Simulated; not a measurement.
# SSe, r2SCAN0: a self-consistent calculation at fixed positions

Program: an electronic-structure code (development build), plane waves with its own PAW datasets. The cell is a known structure type with other elements put in, at an estimated volume. It was generated, and needn't be a real material.

## Input

Lengths are in Å, energies in eV and positions fractional. Keys for the starting density, mixing and convergence are left out.

```yaml
crystal:
  lattice:
    - [0.0, 2.7445, 2.7445]
    - [2.7445, 0.0, 2.7445]
    - [2.7445, 2.7445, 0.0]
  atoms:
    - { symbol: S, position: [0.0, 0.0, 0.0] }
    - { symbol: Se, position: [0.5, 0.5, 0.5] }
kpoints:
  mp_grid: { grid: [3, 3, 3], shift: [0, 0, 0] }
magnetization:
  spin_polarized: false
scf:
  occupations: { method: gaussian, width: 0.0718 }
hamiltonian:
  pseudopotentials: { kind: paw }
  xc: r2scan0
basis:
  ecutwfc: 500
```

## Result

The hybrid ran on the mesh above. Its free energy and density were then corrected to a 6×6×6 mesh, by adding the change that an r2SCAN run showed between the two meshes.

- Free energy: -6381.3880 eV per cell, -3190.6940 eV per atom (its zero depends on the PAW datasets)
- Valence electrons: 22
- k-points at the start of the run: 4
- Spin: not polarised

Electrons near each atom are the smooth valence density's integral over a sphere (radii in Å: S 1.32, Se 1.40). The spheres may overlap, only waves up to 11 Å⁻¹ are summed, and the values aren't ionic charges.

| Atom | Electrons |
|---|---|
| S 1 | 5.01 |
| Se 2 | 14.71 |

Long-wave Fourier components of the smooth valence density, as its integral over the cell times exp(-iG·r), in electrons:

| h k l | d, Å | Re | Im |
|---|---|---|---|
| 0 0 1 | 3.169 | -8.39 | 0.00 |
| 0 1 0 | 3.169 | -8.39 | 0.00 |
| 1 0 0 | 3.169 | -8.39 | 0.00 |
| 1 1 1 | 3.169 | -8.39 | 0.00 |
| 0 1 1 | 2.744 | 12.3 | 0.00 |
| 1 0 1 | 2.744 | 12.3 | 0.00 |
| 1 1 0 | 2.744 | 12.3 | 0.00 |
| 0 1 -1 | 1.941 | 8.17 | 0.00 |
| 1 0 -1 | 1.941 | 8.17 | 0.00 |
| 1 1 2 | 1.941 | 8.17 | 0.00 |
| 1 2 1 | 1.941 | 8.17 | 0.00 |
| 1 -1 0 | 1.941 | 8.17 | 0.00 |
| 2 1 1 | 1.941 | 8.17 | 0.00 |
| 0 1 2 | 1.655 | -6.18 | 0.00 |

This state isn't known to be the ground state.
